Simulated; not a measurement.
# H2Be2Ho2, PBE: a self-consistent calculation at fixed positions

Program: an electronic-structure code (development build), plane waves with its own PAW datasets. The cell is a known structure type with other elements put in, at an estimated volume. It was generated, and needn't be a real material.

## Input

Lengths are in Å, energies in eV and positions fractional. Keys for the starting density, mixing and convergence are left out.

```yaml
crystal:
  lattice:
    - [1.65641341, 2.86899056, 0.0]
    - [-1.65641341, 2.86899056, 0.0]
    - [-1.65641341, 0.9563275, 8.10382551]
  atoms:
    - { symbol: H, position: [0.198, 0.604, 0.594] }
    - { symbol: H, position: [0.802, 0.396, 0.406] }
    - { symbol: Be, position: [0.3893, 0.2214, 0.1679] }
    - { symbol: Be, position: [0.6107, 0.7786, 0.8321] }
    - { symbol: Ho, position: [0.11723, 0.76554, 0.35169] }
    - { symbol: Ho, position: [0.88277, 0.23446, 0.64831] }
kpoints:
  mp_grid: { grid: [6, 6, 3], shift: [0.0, 0.5, 0.5] }
magnetization:
  spin_polarized: true
scf:
  occupations: { method: fermi_dirac }
hamiltonian:
  pseudopotentials: { kind: paw }
  xc: pbe
basis:
  ecutwfc: 420
```

## Result

- Free energy: -22850.3528 eV per cell, -3808.3921 eV per atom (its zero depends on the PAW datasets)
- Energy extrapolated to zero smearing: -22850.2739 eV per cell
- Valence electrons: 48
- k-points at the start of the run: 54 (the crystal's symmetry wasn't imposed)
- Spin: collinear
- Total spin moment of the cell: about 7.4 μB

Electrons near each atom are the smooth valence density's integral over a sphere (radii in Å: H 0.66, Be 1.31, Ho 1.40). The spheres may overlap, only waves up to 11 Å⁻¹ are summed, and the values aren't ionic charges. The spin moments are the program's own, from other spheres that don't overlap.

| Atom | Electrons | Spin moment, μB |
|---|---|---|
| H 1 | 0.81 | 0.00 |
| H 2 | 0.81 | 0.00 |
| Be 3 | 1.74 | -0.02 |
| Be 4 | 1.74 | -0.02 |
| Ho 5 | 19.45 | 3.60 |
| Ho 6 | 19.45 | 3.60 |

Long-wave Fourier components of the smooth valence density, as its integral over the cell times exp(-iG·r), in electrons:

| h k l | d, Å | Re | Im |
|---|---|---|---|
| 0 0 1 | 8.104 | -23.2 | 0.00 |
| 0 0 2 | 4.052 | -9.80 | 0.00 |
| 0 1 1 | 2.849 | 18.9 | 0.00 |
| 1 0 0 | 2.849 | 18.9 | 0.00 |
| 1 1 0 | 2.849 | 18.9 | 0.00 |
| 0 1 0 | 2.792 | 1.57 | 0.00 |
| 1 0 -1 | 2.792 | 1.58 | 0.00 |
| 1 1 1 | 2.792 | 1.57 | 0.00 |
| 0 0 3 | 2.701 | 23.2 | 0.00 |
| 0 1 2 | 2.595 | -23.8 | 0.00 |
| 1 0 1 | 2.595 | -23.8 | 0.00 |
| 1 1 -1 | 2.595 | -23.8 | 0.00 |
| 0 1 -1 | 2.471 | -18.1 | 0.00 |
| 1 0 -2 | 2.471 | -18.1 | 0.00 |

This state isn't known to be the ground state. An open f shell has many self-consistent states, and a run often ends in a higher one.
